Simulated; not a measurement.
# Fe2O4H2, PBE: a self-consistent calculation at fixed positions

Program: an electronic-structure code (development build), plane waves with its own PAW datasets. The cell matches entry 1011026 of the Crystallography Open Database, at 0.962 times its volume per atom.

## Input

Lengths are in Å, energies in eV and positions fractional. Keys for the starting density, mixing and convergence are left out.

```yaml
crystal:
  lattice:
    - [-3.81983523, 0.0, 0.0]
    - [0.0, -6.17391973, 1.51016742]
    - [0.0, 6.17391973, 1.51016742]
  atoms:
    - { symbol: Fe, position: [0.75, 0.322, 0.678] }
    - { symbol: Fe, position: [0.25, 0.678, 0.322] }
    - { symbol: O, position: [0.75, 0.718, 0.282] }
    - { symbol: O, position: [0.25, 0.282, 0.718] }
    - { symbol: O, position: [0.75, 0.925, 0.075] }
    - { symbol: O, position: [0.25, 0.075, 0.925] }
    - { symbol: H, position: [0.0, 0.0, 0.0] }
    - { symbol: H, position: [0.5, 0.0, 0.0] }
kpoints:
  mp_grid: { grid: [5, 6, 6], shift: [0.0, 0.5, 0.5] }
magnetization:
  spin_polarized: false
scf:
  occupations: { method: fermi_dirac }
  lower_state_search: "off"
hamiltonian:
  pseudopotentials: { kind: paw }
  xc: pbe
basis:
  ecutwfc: 420
```

## Result

- Free energy: -11260.0364 eV per cell, -1407.5046 eV per atom (its zero depends on the PAW datasets)
- Energy extrapolated to zero smearing: -11259.8736 eV per cell
- Valence electrons: 58
- k-points at the start of the run: 36
- Spin: not polarised

Electrons near each atom are the smooth valence density's integral over a sphere (radii in Å: Fe 1.40, O 0.95, H 0.66). The spheres may overlap, only waves up to 11 Å⁻¹ are summed, and the values aren't ionic charges.

| Atom | Electrons |
|---|---|
| Fe 1 | 16.37 |
| Fe 2 | 16.37 |
| O 3 | 5.68 |
| O 4 | 5.68 |
| O 5 | 5.70 |
| O 6 | 5.70 |
| H 7 | 0.63 |
| H 8 | 0.63 |

Long-wave Fourier components of the smooth valence density, as its integral over the cell times exp(-iG·r), in electrons:

| h k l | d, Å | Re | Im |
|---|---|---|---|
| 0 1 -1 | 6.174 | -20.0 | 0.00 |
| 1 1 -1 | 3.248 | -22.4 | 0.00 |
| 1 -1 1 | 3.248 | 22.4 | 0.00 |
| 0 2 -2 | 3.087 | -0.94 | 0.00 |
| 0 0 1 | 2.934 | -2.71 | 0.00 |
| 0 1 0 | 2.934 | -2.71 | 0.00 |
| 0 1 -2 | 2.435 | 25.6 | 0.00 |
| 0 2 -1 | 2.435 | 25.6 | 0.00 |
| 1 2 -2 | 2.401 | 6.65 | 0.00 |
| 1 -2 2 | 2.401 | -6.65 | 0.00 |
| 1 0 1 | 2.327 | -6.97 | 0.00 |
| 1 0 -1 | 2.327 | 6.97 | 0.00 |
| 1 1 0 | 2.327 | 6.97 | 0.00 |
| 1 -1 0 | 2.327 | -6.97 | 0.00 |

This state isn't known to be the ground state.
